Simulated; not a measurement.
# SSc, PBE: a self-consistent calculation at fixed positions

Program: an electronic-structure code (development build), plane waves with its own PAW datasets. The cell is a known structure type with other elements put in, then strained and with its atoms displaced. It was generated, and needn't be a real material.

## Input

Lengths are in Å, energies in eV and positions fractional. Keys for the starting density, mixing and convergence are left out.

```yaml
crystal:
  lattice:
    - [-2.4e-05, 2.677533, 2.663641]
    - [2.675787, -0.001971, 2.665588]
    - [2.680216, 2.683909, -0.0064]
  atoms:
    - { symbol: S, position: [0.512987, 0.497469, 0.53207] }
    - { symbol: Sc, position: [0.003608, 0.956625, 0.012165] }
kpoints:
  mp_grid: { grid: [6, 6, 6], shift: [0.0, 0.5, 0.0] }
magnetization:
  spin_polarized: false
scf:
  occupations: { method: fermi_dirac }
  lower_state_search: "off"
hamiltonian:
  pseudopotentials: { kind: paw }
  xc: pbe
basis:
  ecutwfc: 420
```

## Result

- Free energy: -3041.4932 eV per cell, -1520.7466 eV per atom (its zero depends on the PAW datasets)
- Energy extrapolated to zero smearing: -3041.4738 eV per cell
- Valence electrons: 17
- k-points at the start of the run: 108
- Spin: not polarised

Electrons near each atom are the smooth valence density's integral over a sphere (radii in Å: S 1.32, Sc 1.40). The spheres may overlap, only waves up to 11 Å⁻¹ are summed, and the values aren't ionic charges.

| Atom | Electrons |
|---|---|
| S 1 | 5.48 |
| Sc 2 | 9.58 |

Long-wave Fourier components of the smooth valence density, as its integral over the cell times exp(-iG·r), in electrons:

| h k l | d, Å | Re | Im |
|---|---|---|---|
| 0 0 1 | 3.096 | 3.72 | 0.08 |
| 0 1 0 | 3.090 | 3.44 | 1.73 |
| 1 0 0 | 3.087 | 3.69 | 0.09 |
| 1 1 1 | 3.087 | 3.70 | 1.91 |
| 1 0 1 | 2.682 | 7.72 | -1.15 |
| 0 1 1 | 2.678 | 7.67 | 0.73 |
| 1 1 0 | 2.668 | 7.59 | 1.28 |
| 1 1 2 | 1.897 | 4.31 | 0.08 |
| 0 1 -1 | 1.894 | 4.14 | 1.42 |
| 1 -1 0 | 1.893 | 4.21 | -1.15 |
| 1 0 -1 | 1.892 | 4.34 | 0.27 |
| 1 2 1 | 1.889 | 3.96 | 1.46 |
| 2 1 1 | 1.888 | 4.28 | 0.35 |
| 1 0 2 | 1.619 | 2.73 | -0.46 |

This state isn't known to be the ground state.
